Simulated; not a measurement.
# O4K2F2S2, PBE: a self-consistent calculation at fixed positions

Program: an electronic-structure code (development build), plane waves with its own PAW datasets. The cell is strained, with displaced atoms. It was generated, and needn't be a real material.

## Input

Lengths are in Å, energies in eV and positions fractional. Keys for the starting density, mixing and convergence are left out.

```yaml
crystal:
  lattice:
    - [6.86945, -0.071127, 0.030757]
    - [-0.057856, 5.604525, -0.022713]
    - [-1.380052, -0.003303, 4.37293]
  atoms:
    - { symbol: O, position: [0.694552, 0.029071, 0.324949] }
    - { symbol: O, position: [0.308909, 0.54778, 0.680832] }
    - { symbol: O, position: [0.31118, 0.959545, 0.671819] }
    - { symbol: O, position: [0.683471, 0.463644, 0.320301] }
    - { symbol: K, position: [0.29658, 0.247372, 0.152748] }
    - { symbol: K, position: [0.715159, 0.743344, 0.844985] }
    - { symbol: F, position: [0.880453, 0.250491, 0.770292] }
    - { symbol: F, position: [0.123749, 0.749832, 0.221173] }
    - { symbol: S, position: [0.834031, 0.254719, 0.421941] }
    - { symbol: S, position: [0.1656, 0.755593, 0.580677] }
kpoints:
  mp_grid: { grid: [3, 3, 4], shift: [0.5, 0.5, 0.0] }
magnetization:
  spin_polarized: false
scf:
  occupations: { method: fermi_dirac }
  lower_state_search: "off"
hamiltonian:
  pseudopotentials: { kind: paw }
  xc: pbe
basis:
  ecutwfc: 420
```

## Result

- Free energy: -8767.3966 eV per cell, -876.7397 eV per atom (its zero depends on the PAW datasets)
- Energy extrapolated to zero smearing: -8767.3966 eV per cell
- Valence electrons: 68
- k-points at the start of the run: 19
- Spin: not polarised

Electrons near each atom are the smooth valence density's integral over a sphere (radii in Å: O 0.95, K 1.40, F 0.96, S 1.32). The spheres may overlap, only waves up to 11 Å⁻¹ are summed, and the values aren't ionic charges.

| Atom | Electrons |
|---|---|
| O 1 | 5.80 |
| O 2 | 5.85 |
| O 3 | 5.91 |
| O 4 | 5.80 |
| K 5 | 7.83 |
| K 6 | 7.84 |
| F 7 | 6.87 |
| F 8 | 6.83 |
| S 9 | 8.01 |
| S 10 | 8.24 |

Long-wave Fourier components of the smooth valence density, as its integral over the cell times exp(-iG·r), in electrons:

| h k l | d, Å | Re | Im |
|---|---|---|---|
| 1 0 0 | 6.559 | 1.99 | -0.02 |
| 0 1 0 | 5.604 | -0.08 | 0.81 |
| 0 0 1 | 4.379 | -6.73 | 0.09 |
| 1 -1 0 | 4.308 | -6.58 | -0.55 |
| 1 0 -1 | 4.274 | -2.37 | -0.80 |
| 1 1 0 | 4.215 | 6.99 | -0.28 |
| 0 1 -1 | 3.464 | 4.57 | 0.19 |
| 0 1 1 | 3.437 | -5.51 | -0.29 |
| 1 -1 -1 | 3.409 | 21.5 | 0.01 |
| 1 1 -1 | 3.388 | -21.6 | 0.40 |
| 2 0 0 | 3.280 | -25.1 | 0.62 |
| 1 0 1 | 3.227 | 2.00 | 0.31 |
| 2 0 -1 | 3.104 | 18.4 | 0.24 |
| 2 -1 0 | 2.858 | -16.3 | 1.60 |

This state isn't known to be the ground state.
